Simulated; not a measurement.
# GdRu12, PBE: a self-consistent calculation at fixed positions

Program: an electronic-structure code (development build), plane waves with its own PAW datasets. The cell is a known structure type with other elements put in, then strained and with its atoms displaced. It was generated, and needn't be a real material.

## Input

Lengths are in Å, energies in eV and positions fractional. Keys for the starting density, mixing and convergence are left out.

```yaml
crystal:
  lattice:
    - [0.025518, 0.019239, 4.932978]
    - [4.125898, -4.302063, 2.471837]
    - [4.055366, 4.257051, -2.428365]
  atoms:
    - { symbol: Gd, position: [0.017461, 0.003536, 0.014667] }
    - { symbol: Ru, position: [0.49082, 0.006892, 0.497059] }
    - { symbol: Ru, position: [0.506183, 0.507964, 0.996419] }
    - { symbol: Ru, position: [0.996814, 0.011524, 0.488282] }
    - { symbol: Ru, position: [0.986333, 0.511329, 0.99772] }
    - { symbol: Ru, position: [0.504425, 0.777898, 0.786585] }
    - { symbol: Ru, position: [0.272619, 0.230642, 0.775913] }
    - { symbol: Ru, position: [0.49526, 0.234805, 0.223752] }
    - { symbol: Ru, position: [0.712446, 0.781828, 0.220373] }
    - { symbol: Ru, position: [0.984834, 0.369028, 0.357505] }
    - { symbol: Ru, position: [0.345019, 0.637964, 0.354858] }
    - { symbol: Ru, position: [0.007484, 0.647799, 0.641678] }
    - { symbol: Ru, position: [0.651774, 0.346003, 0.639667] }
kpoints:
  mp_grid: { grid: [4, 3, 3], shift: [0.5, 0.0, 0.5] }
magnetization:
  spin_polarized: false
scf:
  occupations: { method: gaussian, width: 0.2003 }
  lower_state_search: "off"
hamiltonian:
  pseudopotentials: { kind: paw }
  xc: pbe
basis:
  ecutwfc: 420
```

## Result

- Free energy: -79862.8997 eV per cell, -6143.3000 eV per atom (its zero depends on the PAW datasets)
- Energy extrapolated to zero smearing: -79862.5542 eV per cell
- Valence electrons: 210
- k-points at the start of the run: 18
- Spin: not polarised

Electrons near each atom are the smooth valence density's integral over a sphere (radii in Å: Gd 1.40, Ru 1.40). The spheres may overlap, only waves up to 11 Å⁻¹ are summed, and the values aren't ionic charges.

| Atom | Electrons |
|---|---|
| Gd 1 | 16.08 |
| Ru 2 | 16.02 |
| Ru 3 | 16.14 |
| Ru 4 | 16.04 |
| Ru 5 | 16.12 |
| Ru 6 | 15.77 |
| Ru 7 | 15.86 |
| Ru 8 | 15.82 |
| Ru 9 | 15.98 |
| Ru 10 | 15.70 |
| Ru 11 | 15.64 |
| Ru 12 | 15.61 |
| Ru 13 | 15.70 |

Long-wave Fourier components of the smooth valence density, as its integral over the cell times exp(-iG·r), in electrons:

| h k l | d, Å | Re | Im |
|---|---|---|---|
| 0 1 0 | 5.952 | -11.1 | -0.50 |
| 0 0 1 | 5.888 | -9.18 | -2.65 |
| 1 0 0 | 4.291 | -5.37 | -0.20 |
| 0 1 -1 | 4.289 | -15.5 | 4.90 |
| 1 1 -1 | 4.262 | -6.41 | -1.71 |
| 1 1 0 | 4.244 | -5.12 | -2.01 |
| 1 0 -1 | 4.205 | -7.40 | 0.99 |
| 0 1 1 | 4.090 | -14.4 | 2.64 |
| 1 -1 0 | 3.021 | 7.42 | -1.75 |
| 1 0 1 | 3.018 | 7.49 | -0.40 |
| 1 2 -1 | 3.015 | 12.0 | 1.61 |
| 1 1 -2 | 2.984 | 7.86 | -2.35 |
| 0 2 0 | 2.976 | 3.52 | -2.27 |
| 1 2 0 | 2.973 | 9.02 | -4.08 |

This state isn't known to be the ground state.
